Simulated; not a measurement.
# Cl3RbCa, r2SCAN: a self-consistent calculation at fixed positions

Program: an electronic-structure code (development build), plane waves with its own PAW datasets. The cell is a known structure type with other elements put in, then strained and with its atoms displaced. It was generated, and needn't be a real material.

## Input

Lengths are in Å, energies in eV and positions fractional. Keys for the starting density, mixing and convergence are left out.

```yaml
crystal:
  lattice:
    - [5.156482, -0.018376, 0.00616]
    - [-0.018376, 5.077728, -0.052114]
    - [0.00616, -0.052114, 4.954477]
  atoms:
    - { symbol: Cl, position: [0.994409, 0.502878, 0.495449] }
    - { symbol: Cl, position: [0.47731, 0.976942, 0.490381] }
    - { symbol: Cl, position: [0.499843, 0.506937, 0.996221] }
    - { symbol: Rb, position: [0.0083, 0.029237, 0.017247] }
    - { symbol: Ca, position: [0.487116, 0.500468, 0.529056] }
kpoints:
  mp_grid: { grid: [4, 4, 4], shift: [0.5, 0.5, 0.5] }
magnetization:
  spin_polarized: false
scf:
  occupations: { method: fermi_dirac }
  lower_state_search: "off"
hamiltonian:
  pseudopotentials: { kind: paw }
  xc: r2scan
basis:
  ecutwfc: 500
```

## Result

- Free energy: -8362.2460 eV per cell, -1672.4492 eV per atom (its zero depends on the PAW datasets)
- Energy extrapolated to zero smearing: -8362.2460 eV per cell
- Valence electrons: 40
- k-points at the start of the run: 32
- Spin: not polarised

Electrons near each atom are the smooth valence density's integral over a sphere (radii in Å: Cl 1.28, Rb 1.40, Ca 1.40). The spheres may overlap, only waves up to 11 Å⁻¹ are summed, and the values aren't ionic charges.

| Atom | Electrons |
|---|---|
| Cl 1 | 6.31 |
| Cl 2 | 6.33 |
| Cl 3 | 6.36 |
| Rb 4 | 7.44 |
| Ca 5 | 8.81 |

Long-wave Fourier components of the smooth valence density, as its integral over the cell times exp(-iG·r), in electrons:

| h k l | d, Å | Re | Im |
|---|---|---|---|
| 1 0 0 | 5.156 | -6.79 | -1.59 |
| 0 1 0 | 5.077 | -6.99 | 0.00 |
| 0 0 1 | 4.954 | -6.67 | 0.34 |
| 1 -1 0 | 3.631 | 7.06 | 1.20 |
| 1 1 0 | 3.605 | 7.11 | -2.22 |
| 0 1 -1 | 3.583 | 6.96 | 0.49 |
| 1 0 1 | 3.576 | 6.88 | -0.98 |
| 1 0 -1 | 3.568 | 6.80 | 2.41 |
| 0 1 1 | 3.509 | 6.74 | -3.38 |
| 1 -1 1 | 2.952 | 8.96 | 1.36 |
| 1 1 -1 | 2.933 | 8.90 | -1.44 |
| 1 -1 -1 | 2.906 | 8.76 | -0.59 |
| 1 1 1 | 2.897 | 8.22 | 0.50 |
| 2 0 0 | 2.578 | 16.4 | 1.43 |

This state isn't known to be the ground state.
